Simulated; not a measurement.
# YBaFe2O5, a composed functional: a self-consistent calculation at fixed positions

Program: an electronic-structure code (development build), plane waves with its own PAW datasets. The cell is strained, with displaced atoms. It was generated, and needn't be a real material.

## Input

Lengths are in Å, energies in eV and positions fractional. Keys for the starting density, mixing and convergence are left out.

```yaml
crystal:
  lattice:
    - [3.981062, 0.014446, -0.001832]
    - [0.014373, 3.847846, 0.020845]
    - [-0.003524, 0.040296, 7.580466]
  atoms:
    - { symbol: "Y", position: [0.019729, 0.983181, 0.486256] }
    - { symbol: Ba, position: [0.968444, 0.05111, 0.004623] }
    - { symbol: Fe, position: [0.462199, 0.455788, 0.258662] }
    - { symbol: Fe, position: [0.532214, 0.536418, 0.706221] }
    - { symbol: O, position: [0.544773, 0.539811, 0.990051] }
    - { symbol: O, position: [0.497656, 0.992275, 0.33167] }
    - { symbol: O, position: [0.559326, 0.98599, 0.670178] }
    - { symbol: O, position: [0.023887, 0.449661, 0.293953] }
    - { symbol: O, position: [0.012182, 0.558976, 0.67117] }
kpoints:
  mp_grid: { grid: [3, 3, 2], shift: [0, 0, 0] }
magnetization:
  spin_polarized: false
scf:
  occupations: { method: fermi_dirac, width: 0.0303 }
hamiltonian:
  pseudopotentials: { kind: paw }
  xc:
    exchange: pbe
    correlation: pbe
    exx: [{ coeff: 0.214, omega: 0.691 }, { coeff: 0.089 }]
basis:
  ecutwfc: 420
```

## Result

The hybrid ran on the mesh above. Its free energy and density were then corrected to a 5×5×3 mesh, by adding the change that a PBE run showed between the two meshes.

- Free energy: -21601.5645 eV per cell, -2400.1738 eV per atom (its zero depends on the PAW datasets)
- Valence electrons: 83
- k-points at the start of the run: 10
- Spin: not polarised

Electrons near each atom are the smooth valence density's integral over a sphere (radii in Å: Y 1.40, Ba 1.40, Fe 1.40, O 0.95). The spheres may overlap, only waves up to 11 Å⁻¹ are summed, and the values aren't ionic charges.

| Atom | Electrons |
|---|---|
| Y 1 | 9.05 |
| Ba 2 | 7.42 |
| Fe 3 | 16.36 |
| Fe 4 | 16.27 |
| O 5 | 5.64 |
| O 6 | 5.74 |
| O 7 | 5.76 |
| O 8 | 5.77 |
| O 9 | 5.74 |

Long-wave Fourier components of the smooth valence density, as the integral over the cell of the density times exp(-iG·r), in electrons:

| h k l | d, Å | Re | Im |
|---|---|---|---|
| 0 0 1 | 7.580 | -10.3 | -1.65 |
| 1 0 0 | 3.981 | -17.9 | 1.82 |
| 0 1 0 | 3.848 | -17.6 | 0.75 |
| 0 0 2 | 3.790 | -19.4 | -5.31 |
| 1 0 -1 | 3.526 | 5.72 | 2.75 |
| 1 0 1 | 3.523 | -9.11 | 1.37 |
| 0 1 1 | 3.446 | -13.5 | -2.29 |
| 0 1 -1 | 3.416 | 5.08 | -1.89 |
| 1 1 0 | 2.777 | 14.1 | 0.31 |
| 1 -1 0 | 2.756 | 16.9 | 2.80 |
| 1 0 -2 | 2.746 | 18.5 | -1.11 |
| 1 0 2 | 2.744 | 24.0 | 4.63 |
| 0 1 2 | 2.715 | 26.8 | 7.22 |
| 0 1 -2 | 2.686 | 19.9 | -4.23 |

This state isn't known to be the ground state. Spin polarisation was switched off, and a magnetic state may lie much lower.
